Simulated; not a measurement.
# AsSr, r2SCAN: a self-consistent calculation at fixed positions

Program: an electronic-structure code (development build), plane waves with its own PAW datasets. The system is an isolated atom, molecule or cluster in a periodic box.

## Input

Lengths are in Å, energies in eV and positions fractional. Keys for the starting density, mixing and convergence are left out.

```yaml
crystal:
  lattice:
    - [12.258441, 0.0, 0.0]
    - [0.0, 11.307661, 0.0]
    - [0.0, 0.0, 11.726718]
  atoms:
    - { symbol: As, position: [0.560878, 0.608615, 0.478814] }
    - { symbol: Sr, position: [0.793941, 0.758867, 0.611203] }
kpoints:
  mp_grid: { grid: [1, 1, 1], shift: [0.0, 0.0, 0.0] }
magnetization:
  spin_polarized: false
scf:
  occupations: { method: fermi_dirac }
  lower_state_search: "off"
hamiltonian:
  pseudopotentials: { kind: paw }
  xc: r2scan
basis:
  ecutwfc: 500
```

## Result

- Free energy: -8415.0737 eV per cell, -4207.5369 eV per atom (its zero depends on the PAW datasets)
- Energy extrapolated to zero smearing: -8414.8971 eV per cell
- Valence electrons: 25
- k-points at the start of the run: 1
- Spin: not polarised

Electrons near each atom are the smooth valence density's integral over a sphere (radii in Å: As 1.40, Sr 1.40). The spheres may overlap, only waves up to 11 Å⁻¹ are summed, and the values aren't ionic charges.

| Atom | Electrons |
|---|---|
| As 1 | 13.56 |
| Sr 2 | 7.86 |

Long-wave Fourier components of the smooth valence density, as its integral over the cell times exp(-iG·r), in electrons:

| h k l | d, Å | Re | Im |
|---|---|---|---|
| 1 0 0 | 12.258 | -11.5 | 14.2 |
| 0 0 1 | 11.727 | -21.6 | 3.73 |
| 0 1 0 | 11.308 | -11.1 | 18.2 |
| 1 0 1 | 8.474 | 7.16 | -8.37 |
| 1 0 -1 | 8.474 | 16.0 | -14.8 |
| 1 1 0 | 8.312 | -0.92 | -10.0 |
| 1 -1 0 | 8.312 | 21.9 | 2.41 |
| 0 1 1 | 8.140 | 6.59 | -13.6 |
| 0 1 -1 | 8.140 | 14.8 | -17.1 |
| 1 1 1 | 6.781 | -4.16 | 4.69 |
| 1 1 -1 | 6.781 | 2.33 | 15.8 |
| 1 -1 1 | 6.781 | -17.4 | 0.47 |
| 1 -1 -1 | 6.781 | -20.7 | -5.95 |
| 2 0 0 | 6.129 | 3.31 | -5.60 |

This state isn't known to be the ground state.
